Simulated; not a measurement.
# CrGeCa3, PBE: a self-consistent calculation at fixed positions

Program: an electronic-structure code (development build), plane waves with its own PAW datasets. The cell is a known structure type with other elements put in, then strained and with its atoms displaced. It was generated, and needn't be a real material.

## Input

Lengths are in Å, energies in eV and positions fractional. Keys for the starting density, mixing and convergence are left out.

```yaml
crystal:
  lattice:
    - [4.964699, -0.057231, 0.020233]
    - [-0.057231, 4.917928, 0.016598]
    - [0.020233, 0.016598, 4.912629]
  atoms:
    - { symbol: Cr, position: [0.002742, 0.02468, 0.01239] }
    - { symbol: Ge, position: [0.472482, 0.503858, 0.534908] }
    - { symbol: Ca, position: [0.990675, 0.465533, 0.524082] }
    - { symbol: Ca, position: [0.511904, 0.987624, 0.509943] }
    - { symbol: Ca, position: [0.463828, 0.496358, 0.020142] }
kpoints:
  mp_grid: { grid: [4, 4, 4], shift: [0.0, 0.0, 0.5] }
magnetization:
  spin_polarized: false
scf:
  occupations: { method: fermi_dirac }
  lower_state_search: "off"
hamiltonian:
  pseudopotentials: { kind: paw }
  xc: pbe
basis:
  ecutwfc: 420
```

## Result

- Free energy: -13116.4066 eV per cell, -2623.2813 eV per atom (its zero depends on the PAW datasets)
- Energy extrapolated to zero smearing: -13116.1969 eV per cell
- Valence electrons: 58
- k-points at the start of the run: 32
- Spin: not polarised

Electrons near each atom are the smooth valence density's integral over a sphere (radii in Å: Cr 1.40, Ge 1.40, Ca 1.40). The spheres may overlap, only waves up to 11 Å⁻¹ are summed, and the values aren't ionic charges.

| Atom | Electrons |
|---|---|
| Cr 1 | 12.84 |
| Ge 2 | 13.65 |
| Ca 3 | 8.79 |
| Ca 4 | 8.79 |
| Ca 5 | 8.81 |

Long-wave Fourier components of the smooth valence density, as its integral over the cell times exp(-iG·r), in electrons:

| h k l | d, Å | Re | Im |
|---|---|---|---|
| 1 0 0 | 4.964 | -7.67 | -3.04 |
| 0 1 0 | 4.917 | -8.02 | -2.79 |
| 0 0 1 | 4.912 | -7.73 | 2.41 |
| 1 -1 0 | 3.534 | 14.4 | 6.80 |
| 1 0 1 | 3.506 | 14.5 | -2.38 |
| 0 1 1 | 3.487 | 14.0 | -4.00 |
| 1 0 -1 | 3.477 | 14.2 | 1.15 |
| 0 1 -1 | 3.463 | 14.0 | 1.69 |
| 1 1 0 | 3.453 | 14.3 | -0.36 |
| 1 -1 1 | 2.870 | 15.4 | -1.62 |
| 1 -1 -1 | 2.868 | 16.1 | -0.65 |
| 1 1 1 | 2.839 | 15.3 | -0.57 |
| 1 1 -1 | 2.811 | 15.2 | 0.28 |
| 2 0 0 | 2.482 | 29.8 | 4.60 |

This state isn't known to be the ground state.
